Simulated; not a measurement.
# Au, r2SCAN: a self-consistent calculation at fixed positions

Program: an electronic-structure code (development build), plane waves with its own PAW datasets. The system is an isolated atom, molecule or cluster in a periodic box.

## Input

Lengths are in Å, energies in eV and positions fractional. Keys for the starting density, mixing and convergence are left out.

```yaml
crystal:
  lattice:
    - [9.949875, 0.0, 0.0]
    - [0.0, 9.799526, 0.0]
    - [0.0, 0.0, 10.421076]
  atoms:
    - { symbol: Au, position: [0.5, 0.5, 0.5], spin: 1.0 }
kpoints:
  mp_grid: { grid: [1, 1, 1], shift: [0.0, 0.0, 0.0] }
magnetization:
  spin_polarized: true
scf:
  occupations: { method: fermi_dirac, width: 0.0418 }
hamiltonian:
  pseudopotentials: { kind: paw }
  xc: r2scan
basis:
  ecutwfc: 500
```

## Result

- Free energy: -13160.0849 eV per cell, -13160.0849 eV per atom (its zero depends on the PAW datasets)
- Energy extrapolated to zero smearing: -13160.0849 eV per cell
- Valence electrons: 19
- k-points at the start of the run: 1
- Spin: collinear
- Total spin moment of the cell: about -1.0 μB

Electrons near each atom are the smooth valence density's integral over a sphere (radii in Å: Au 1.40). The spheres may overlap, only waves up to 11 Å⁻¹ are summed, and the values aren't ionic charges. The spin moments are the program's own, from other spheres that don't overlap.

| Atom | Electrons | Spin moment, μB |
|---|---|---|
| Au 1 | 17.59 | -1.00 |

Long-wave Fourier components of the smooth valence density, as its integral over the cell times exp(-iG·r), in electrons:

| h k l | d, Å | Re | Im |
|---|---|---|---|
| 0 0 1 | 10.421 | -18.2 | 0.00 |
| 1 0 0 | 9.950 | -18.1 | 0.00 |
| 0 1 0 | 9.800 | -18.1 | 0.00 |
| 1 0 1 | 7.196 | 17.3 | 0.00 |
| 1 0 -1 | 7.196 | 17.3 | 0.00 |
| 0 1 1 | 7.139 | 17.3 | 0.00 |
| 0 1 -1 | 7.139 | 17.3 | 0.00 |
| 1 1 0 | 6.982 | 17.2 | 0.00 |
| 1 -1 0 | 6.982 | 17.2 | 0.00 |
| 1 1 1 | 5.800 | -16.5 | 0.00 |
| 1 1 -1 | 5.800 | -16.5 | 0.00 |
| 1 -1 1 | 5.800 | -16.5 | 0.00 |
| 1 -1 -1 | 5.800 | -16.5 | 0.00 |
| 0 0 2 | 5.210 | 16.0 | 0.00 |

This state isn't known to be the ground state.
